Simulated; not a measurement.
# Cd4Ge6Br2, r2SCAN with spin-orbit coupling: a self-consistent calculation at fixed positions

Program: an electronic-structure code (development build), plane waves with its own PAW datasets. The cell is a known structure type with other elements put in, at an estimated volume. It was generated, and needn't be a real material.

## Input

Lengths are in Å, energies in eV and positions fractional. Keys for the starting density, mixing and convergence are left out.

```yaml
crystal:
  lattice:
    - [4.025488, 4.570576, 0.0]
    - [4.025488, -4.570576, 0.0]
    - [1.52063, 0.0, -7.610019]
  atoms:
    - { symbol: Cd, position: [0.153, 0.847, 0.0] }
    - { symbol: Cd, position: [0.847, 0.153, 0.5] }
    - { symbol: Cd, position: [0.644, 0.36, 0.914] }
    - { symbol: Cd, position: [0.36, 0.644, 0.414] }
    - { symbol: Ge, position: [0.168, 0.074, 0.683] }
    - { symbol: Ge, position: [0.074, 0.168, 0.183] }
    - { symbol: Ge, position: [0.032, 0.452, 0.961] }
    - { symbol: Ge, position: [0.452, 0.032, 0.461] }
    - { symbol: Ge, position: [0.417, 0.323, 0.243] }
    - { symbol: Ge, position: [0.323, 0.417, 0.743] }
    - { symbol: Br, position: [0.623, 0.883, 0.96] }
    - { symbol: Br, position: [0.883, 0.623, 0.46] }
kpoints:
  mp_grid: { grid: [3, 3, 3], shift: [0.0, 0.0, 0.0] }
magnetization:
  noncollinear: true
  spin_orbit: true
scf:
  occupations: { method: gaussian, width: 0.2769 }
hamiltonian:
  pseudopotentials: { kind: paw_fr }
  xc: r2scan
basis:
  ecutwfc: 500
```

## Result

- Free energy: -64417.9338 eV per cell, -5368.1612 eV per atom (its zero depends on the PAW datasets)
- Energy extrapolated to zero smearing: -64417.8248 eV per cell
- Valence electrons: 178
- k-points at the start of the run: 10
- Spin: spinor wavefunctions, with every site's spin moment under 0.01 μB

Electrons near each atom are the smooth valence density's integral over a sphere (radii in Å: Cd 1.40, Ge 1.40, Br 1.40). The spheres may overlap, only waves up to 11 Å⁻¹ are summed, and the values aren't ionic charges.

| Atom | Electrons |
|---|---|
| Cd 1 | 18.84 |
| Cd 2 | 18.84 |
| Cd 3 | 18.84 |
| Cd 4 | 18.84 |
| Ge 5 | 13.10 |
| Ge 6 | 13.10 |
| Ge 7 | 13.26 |
| Ge 8 | 13.26 |
| Ge 9 | 13.12 |
| Ge 10 | 13.12 |
| Br 11 | 6.09 |
| Br 12 | 6.09 |

Long-wave Fourier components of the smooth valence density, as its integral over the cell times exp(-iG·r), in electrons:

| h k l | d, Å | Re | Im |
|---|---|---|---|
| 0 1 0 | 5.975 | -0.55 | -32.1 |
| 1 0 0 | 5.975 | -0.55 | -32.1 |
| 0 1 1 | 5.080 | -12.8 | -3.01 |
| 1 0 1 | 5.080 | 12.8 | 3.01 |
| 1 -1 0 | 4.571 | -0.64 | 0.00 |
| 0 1 -1 | 4.394 | -21.3 | 6.10 |
| 1 0 -1 | 4.394 | 21.3 | -6.10 |
| 1 1 0 | 3.947 | 31.4 | -2.69 |
| 1 -1 1 | 3.918 | 9.91 | -32.3 |
| 1 -1 -1 | 3.918 | -9.91 | -32.3 |
| 0 0 2 | 3.805 | 35.3 | 23.1 |
| 0 1 2 | 3.450 | 0.76 | -2.18 |
| 1 0 2 | 3.450 | 0.76 | -2.18 |
| 1 1 2 | 3.055 | 6.83 | 3.10 |

This state isn't known to be the ground state.
